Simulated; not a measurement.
# F6Pb2Co, CAM-B3LYP: a self-consistent calculation at fixed positions

Program: an electronic-structure code (development build), plane waves with its own PAW datasets. The cell is a known structure type with other elements put in, then strained and with its atoms displaced. It was generated, and needn't be a real material.

## Input

Lengths are in Å, energies in eV and positions fractional. Keys for the starting density, mixing and convergence are left out.

```yaml
crystal:
  lattice:
    - [0.038023, 3.98409, 4.138018]
    - [4.057707, 0.060811, 4.11523]
    - [4.120642, 4.024238, -0.002124]
  atoms:
    - { symbol: F, position: [0.792936, 0.196825, 0.19876] }
    - { symbol: F, position: [0.182069, 0.811944, 0.187577] }
    - { symbol: F, position: [0.190899, 0.836233, 0.770829] }
    - { symbol: F, position: [0.826263, 0.167212, 0.801099] }
    - { symbol: F, position: [0.198602, 0.19054, 0.804811] }
    - { symbol: F, position: [0.813836, 0.79175, 0.206942] }
    - { symbol: Pb, position: [0.256123, 0.246604, 0.249082] }
    - { symbol: Pb, position: [0.735501, 0.71586, 0.82016] }
    - { symbol: Co, position: [0.031377, 0.958073, 0.985116] }
kpoints:
  mp_grid: { grid: [2, 2, 2], shift: [0, 0, 0] }
magnetization:
  spin_polarized: false
scf:
  occupations: { method: fermi_dirac, width: 0.0374 }
hamiltonian:
  pseudopotentials: { kind: paw }
  xc: cam_b3lyp
basis:
  ecutwfc: 420
```

## Result

The hybrid ran on the mesh above. Its free energy and density were then corrected to a 4×4×4 mesh, by adding the change that a BLYP run showed between the two meshes.

- Free energy: -33865.9072 eV per cell, -3762.8786 eV per atom (its zero depends on the PAW datasets)
- Valence electrons: 87
- k-points at the start of the run: 8
- Spin: not polarised

Electrons near each atom are the smooth valence density's integral over a sphere (radii in Å: F 0.96, Pb 1.40, Co 1.39). The spheres may overlap, only waves up to 11 Å⁻¹ are summed, and the values aren't ionic charges.

| Atom | Electrons |
|---|---|
| F 1 | 6.78 |
| F 2 | 7.26 |
| F 3 | 7.34 |
| F 4 | 7.02 |
| F 5 | 6.87 |
| F 6 | 6.92 |
| Pb 7 | 11.68 |
| Pb 8 | 11.68 |
| Co 9 | 25.50 |

Long-wave Fourier components of the smooth valence density, as its integral over the cell times exp(-iG·r), in electrons:

| h k l | d, Å | Re | Im |
|---|---|---|---|
| 0 0 1 | 4.724 | 30.1 | 0.66 |
| 1 1 1 | 4.721 | 26.5 | 2.80 |
| 1 0 0 | 4.660 | 27.0 | -2.93 |
| 0 1 0 | 4.626 | 26.9 | 3.51 |
| 1 1 0 | 4.128 | 10.5 | -2.08 |
| 0 1 1 | 4.069 | 9.42 | 8.27 |
| 1 0 1 | 3.973 | 11.6 | 2.82 |
| 1 0 -1 | 2.907 | 18.1 | -0.44 |
| 1 2 1 | 2.889 | 20.0 | 7.32 |
| 1 1 2 | 2.879 | 18.5 | -3.61 |
| 2 1 1 | 2.870 | 21.6 | 0.01 |
| 0 1 -1 | 2.855 | 18.8 | 3.35 |
| 1 -1 0 | 2.808 | 20.8 | -8.16 |
| 1 1 -1 | 2.483 | 3.32 | -2.50 |

This state isn't known to be the ground state.
